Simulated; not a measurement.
# Ir4Dy4Si4, PBE: a self-consistent calculation at fixed positions

Program: an electronic-structure code (development build), plane waves with its own PAW datasets. The cell is strained, with displaced atoms. It was generated, and needn't be a real material.

## Input

Lengths are in Å, energies in eV and positions fractional. Keys for the starting density, mixing and convergence are left out.

```yaml
crystal:
  lattice:
    - [6.98507, 0.016854, -0.099619]
    - [0.010367, 4.25682, -0.032525]
    - [-0.108705, -0.057701, 7.473709]
  atoms:
    - { symbol: Ir, position: [0.145212, 0.247708, 0.051492] }
    - { symbol: Ir, position: [0.340156, 0.744823, 0.573471] }
    - { symbol: Ir, position: [0.645229, 0.254266, 0.437885] }
    - { symbol: Ir, position: [0.842027, 0.740546, 0.932349] }
    - { symbol: Dy, position: [0.020821, 0.243836, 0.682207] }
    - { symbol: Dy, position: [0.490995, 0.724099, 0.17412] }
    - { symbol: Dy, position: [0.499561, 0.261409, 0.816931] }
    - { symbol: Dy, position: [0.989615, 0.755382, 0.319162] }
    - { symbol: Si, position: [0.272401, 0.283941, 0.383041] }
    - { symbol: Si, position: [0.231641, 0.758746, 0.883479] }
    - { symbol: Si, position: [0.765426, 0.224094, 0.138908] }
    - { symbol: Si, position: [0.724567, 0.755257, 0.646829] }
kpoints:
  mp_grid: { grid: [3, 4, 3], shift: [0.0, 0.0, 0.0] }
magnetization:
  spin_polarized: false
scf:
  occupations: { method: fermi_dirac }
  lower_state_search: "off"
hamiltonian:
  pseudopotentials: { kind: paw }
  xc: pbe
basis:
  ecutwfc: 420
```

## Result

- Free energy: -92701.6544 eV per cell, -7725.1379 eV per atom (its zero depends on the PAW datasets)
- Energy extrapolated to zero smearing: -92700.1679 eV per cell
- Valence electrons: 164
- k-points at the start of the run: 19
- Spin: not polarised

Electrons near each atom are the smooth valence density's integral over a sphere (radii in Å: Ir 1.40, Dy 1.40, Si 1.40). The spheres may overlap, only waves up to 11 Å⁻¹ are summed, and the values aren't ionic charges.

| Atom | Electrons |
|---|---|
| Ir 1 | 15.96 |
| Ir 2 | 16.01 |
| Ir 3 | 15.95 |
| Ir 4 | 16.02 |
| Dy 5 | 18.01 |
| Dy 6 | 18.01 |
| Dy 7 | 18.04 |
| Dy 8 | 17.98 |
| Si 9 | 3.53 |
| Si 10 | 3.64 |
| Si 11 | 3.53 |
| Si 12 | 3.64 |

Long-wave Fourier components of the smooth valence density, as its integral over the cell times exp(-iG·r), in electrons:

| h k l | d, Å | Re | Im |
|---|---|---|---|
| 0 0 1 | 7.471 | 1.35 | 3.09 |
| 1 0 0 | 6.983 | -0.30 | -2.35 |
| 1 0 -1 | 5.176 | -0.76 | 0.80 |
| 1 0 1 | 5.030 | 5.62 | 0.42 |
| 0 1 0 | 4.256 | -3.78 | -0.14 |
| 0 0 2 | 3.735 | -4.46 | -0.07 |
| 0 1 -1 | 3.723 | -29.9 | -0.11 |
| 0 1 1 | 3.674 | 27.3 | 1.78 |
| 1 1 0 | 3.642 | 2.68 | 0.41 |
| 1 -1 0 | 3.627 | 6.51 | -0.29 |
| 2 0 0 | 3.491 | 33.9 | -1.59 |
| 1 0 -2 | 3.334 | 23.1 | -1.83 |
| 1 1 -1 | 3.310 | -28.7 | -0.08 |
| 1 -1 -1 | 3.265 | 28.2 | 0.96 |

This state isn't known to be the ground state.
